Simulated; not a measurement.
# TiLiO2, a composed functional: a self-consistent calculation at fixed positions

Program: an electronic-structure code (development build), plane waves with its own PAW datasets. The cell is a known structure type with other elements put in, at an estimated volume. It was generated, and needn't be a real material.

## Input

Lengths are in Å, energies in eV and positions fractional. Keys for the starting density, mixing and convergence are left out.

```yaml
crystal:
  lattice:
    - [3.033598, 0.0, 0.0]
    - [-1.516799, 2.627176, 0.0]
    - [-1.516799, 0.875725, 4.788133]
  atoms:
    - { symbol: Ti, position: [0.0, 0.0, 0.0], spin: 1.0 }
    - { symbol: Li, position: [0.5, 0.5, 0.5] }
    - { symbol: O, position: [0.25, 0.75, 0.75] }
    - { symbol: O, position: [0.75, 0.25, 0.25] }
kpoints:
  mp_grid: { grid: [7, 7, 4], shift: [0, 0, 0] }
magnetization:
  spin_polarized: true
scf:
  occupations: { method: gaussian, width: 0.0129 }
hamiltonian:
  pseudopotentials: { kind: paw }
  xc: { exchange: pbesol, correlation: pbesol, exx: { coeff: 0.143 } }
basis:
  ecutwfc: 420
```

## Result

- Free energy: -3810.3731 eV per cell, -952.5933 eV per atom (its zero depends on the PAW datasets)
- Energy extrapolated to zero smearing: -3810.3731 eV per cell
- Valence electrons: 27
- k-points at the start of the run: 60
- Spin: collinear
- Total spin moment of the cell: about 1.0 μB

Electrons near each atom are the smooth valence density's integral over a sphere (radii in Å: Ti 1.40, Li 1.40, O 0.95). The spheres may overlap, only waves up to 11 Å⁻¹ are summed, and the values aren't ionic charges. The spin moments are the program's own, from other spheres that don't overlap.

| Atom | Electrons | Spin moment, μB |
|---|---|---|
| Ti 1 | 11.24 | 0.67 |
| Li 2 | 3.37 | 0.00 |
| O 3 | 5.70 | 0.01 |
| O 4 | 5.70 | 0.01 |

Long-wave Fourier components of the smooth valence density, as its integral over the cell times exp(-iG·r), in electrons:

| h k l | d, Å | Re | Im |
|---|---|---|---|
| 0 0 1 | 4.788 | 7.08 | 0.00 |
| 0 1 0 | 2.584 | 4.61 | 0.00 |
| 1 0 0 | 2.584 | 4.61 | 0.00 |
| 1 -1 -1 | 2.584 | 4.63 | 0.00 |
| 0 1 1 | 2.467 | 0.03 | 0.00 |
| 1 0 -1 | 2.467 | 0.03 | 0.00 |
| 1 -1 0 | 2.467 | 0.06 | 0.00 |
| 0 0 2 | 2.394 | 0.11 | 0.00 |
| 0 1 -1 | 2.120 | 13.2 | 0.00 |
| 1 0 1 | 2.120 | 13.2 | 0.00 |
| 1 -1 -2 | 2.120 | 13.2 | 0.00 |
| 0 1 2 | 1.939 | 3.13 | 0.00 |
| 1 0 -2 | 1.939 | 3.13 | 0.00 |
| 1 -1 1 | 1.939 | 3.18 | 0.00 |

This state isn't known to be the ground state.
